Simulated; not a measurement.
# Cu5SrZn3Nd, r2SCAN: a self-consistent calculation at fixed positions

Program: an electronic-structure code (development build), plane waves with its own PAW datasets. The cell is a stack of two films. It was generated, and needn't be a real material.

## Input

Lengths are in Å, energies in eV and positions fractional. Keys for the starting density, mixing and convergence are left out.

```yaml
crystal:
  lattice:
    - [4.008522, -0.009895, 0.025074]
    - [-0.01136, 4.640299, -0.009236]
    - [0.059959, -0.019238, 9.531675]
  atoms:
    - { symbol: Cu, position: [0.233722, 0.493168, 0.263439] }
    - { symbol: Cu, position: [0.229494, 0.000325, 0.089717] }
    - { symbol: Sr, position: [0.235757, 0.004987, 0.438698] }
    - { symbol: Cu, position: [0.737742, 0.496325, 0.437926] }
    - { symbol: Cu, position: [0.735269, 0.746221, 0.177772] }
    - { symbol: Cu, position: [0.723326, 0.251578, 0.172306] }
    - { symbol: Zn, position: [0.576861, 0.29268, 0.668313] }
    - { symbol: Zn, position: [0.581275, 0.777955, 0.852684] }
    - { symbol: Zn, position: [0.056154, 0.777803, 0.668581] }
    - { symbol: Nd, position: [0.07151, 0.289017, 0.846289] }
kpoints:
  mp_grid: { grid: [5, 4, 2], shift: [0.0, 0.5, 0.5] }
magnetization:
  spin_polarized: false
scf:
  occupations: { method: fermi_dirac }
  lower_state_search: standard
hamiltonian:
  pseudopotentials: { kind: paw }
  xc: r2scan
basis:
  ecutwfc: 500
```

## Result

- Free energy: -54028.3347 eV per cell, -5402.8335 eV per atom (its zero depends on the PAW datasets)
- Energy extrapolated to zero smearing: -54028.1022 eV per cell
- Valence electrons: 155
- k-points at the start of the run: 20
- Spin: not polarised

Electrons near each atom are the smooth valence density's integral over a sphere (radii in Å: Cu 1.40, Sr 1.40, Zn 1.40, Nd 1.40). The spheres may overlap, only waves up to 11 Å⁻¹ are summed, and the values aren't ionic charges.

| Atom | Electrons |
|---|---|
| Cu 1 | 18.69 |
| Cu 2 | 18.53 |
| Sr 3 | 8.20 |
| Cu 4 | 18.49 |
| Cu 5 | 18.69 |
| Cu 6 | 18.74 |
| Zn 7 | 11.50 |
| Zn 8 | 11.25 |
| Zn 9 | 11.39 |
| Nd 10 | 11.71 |

Long-wave Fourier components of the smooth valence density, as its integral over the cell times exp(-iG·r), in electrons:

| h k l | d, Å | Re | Im |
|---|---|---|---|
| 0 0 1 | 9.531 | 8.24 | -31.7 |
| 0 0 2 | 4.766 | -29.4 | -21.5 |
| 0 1 0 | 4.640 | -12.1 | -0.69 |
| 0 1 -1 | 4.179 | 25.9 | -9.90 |
| 0 1 1 | 4.166 | 23.3 | 11.6 |
| 1 0 0 | 4.008 | -1.19 | 12.0 |
| 1 0 1 | 3.712 | 5.40 | -5.59 |
| 1 0 -1 | 3.678 | -6.66 | -7.94 |
| 0 1 -2 | 3.331 | 17.2 | 22.0 |
| 0 1 2 | 3.318 | 13.4 | -23.1 |
| 0 0 3 | 3.177 | -32.9 | -9.81 |
| 1 0 2 | 3.087 | 6.17 | -3.39 |
| 1 0 -2 | 3.049 | -4.62 | -1.76 |
| 1 -1 0 | 3.041 | 3.49 | -23.0 |

This state isn't known to be the ground state.
